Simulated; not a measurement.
# Pd6Sn4As2, a composed functional: a self-consistent calculation at fixed positions

Program: an electronic-structure code (development build), plane waves with its own PAW datasets. The cell is a known structure type with other elements put in, then strained and with its atoms displaced. It was generated, and needn't be a real material.

## Input

Lengths are in Å, energies in eV and positions fractional. Keys for the starting density, mixing and convergence are left out.

```yaml
crystal:
  lattice:
    - [5.684338, 3.309295, 0.029969]
    - [5.672496, -3.28883, 0.012438]
    - [-0.020773, -0.014841, -5.599479]
  atoms:
    - { symbol: Pd, position: [0.946072, 0.058044, 0.980915] }
    - { symbol: Pd, position: [0.055937, 0.944429, 0.479939] }
    - { symbol: Sn, position: [0.656364, 0.979885, 0.699823] }
    - { symbol: Sn, position: [0.346881, 0.019525, 0.188412] }
    - { symbol: Sn, position: [0.018684, 0.33972, 0.696713] }
    - { symbol: Sn, position: [0.977079, 0.666379, 0.194855] }
    - { symbol: As, position: [0.294307, 0.705392, 0.797297] }
    - { symbol: As, position: [0.714983, 0.287791, 0.291831] }
    - { symbol: Pd, position: [0.417047, 0.329986, 0.004023] }
    - { symbol: Pd, position: [0.579019, 0.671647, 0.494433] }
    - { symbol: Pd, position: [0.66851, 0.577063, 0.005427] }
    - { symbol: Pd, position: [0.336188, 0.428244, 0.49494] }
kpoints:
  mp_grid: { grid: [3, 3, 3], shift: [0.5, 0.5, 0.0] }
magnetization:
  spin_polarized: false
scf:
  occupations: { method: gaussian, width: 0.1388 }
  lower_state_search: "off"
hamiltonian:
  pseudopotentials: { kind: paw }
  xc:
    exchange: { pbe: { weight: 1.0, kappa: 0.759, mu: 0.1873 } }
    correlation: lda
basis:
  ecutwfc: 420
```

## Result

- Free energy: -75962.5469 eV per cell, -6330.2122 eV per atom (its zero depends on the PAW datasets)
- Energy extrapolated to zero smearing: -75962.5225 eV per cell
- Valence electrons: 194
- k-points at the start of the run: 14
- Spin: not polarised

Electrons near each atom are the smooth valence density's integral over a sphere (radii in Å: Pd 1.40, Sn 1.40, As 1.40). The spheres may overlap, only waves up to 11 Å⁻¹ are summed, and the values aren't ionic charges.

| Atom | Electrons |
|---|---|
| Pd 1 | 17.68 |
| Pd 2 | 17.64 |
| Sn 3 | 12.38 |
| Sn 4 | 12.41 |
| Sn 5 | 12.36 |
| Sn 6 | 12.40 |
| As 7 | 14.60 |
| As 8 | 14.66 |
| Pd 9 | 17.66 |
| Pd 10 | 17.62 |
| Pd 11 | 17.66 |
| Pd 12 | 17.61 |

Long-wave Fourier components of the smooth valence density, as its integral over the cell times exp(-iG·r), in electrons:

| h k l | d, Å | Re | Im |
|---|---|---|---|
| 1 0 0 | 5.714 | -10.2 | 0.33 |
| 0 1 0 | 5.696 | -9.32 | 0.45 |
| 1 1 0 | 5.678 | 29.3 | -0.50 |
| 0 0 1 | 5.599 | 1.35 | -1.88 |
| 1 0 -1 | 4.016 | -7.68 | 8.25 |
| 1 1 -1 | 4.002 | -1.50 | 0.25 |
| 0 1 1 | 3.995 | -6.08 | -9.93 |
| 0 1 -1 | 3.991 | 7.09 | -11.1 |
| 1 0 1 | 3.983 | 7.62 | 9.43 |
| 1 1 1 | 3.972 | -0.92 | -0.53 |
| 1 -1 0 | 3.299 | 27.6 | 1.25 |
| 2 1 0 | 3.288 | 34.9 | -1.03 |
| 1 2 0 | 3.278 | 30.5 | -0.78 |
| 2 0 0 | 2.857 | 10.3 | 1.93 |

This state isn't known to be the ground state.
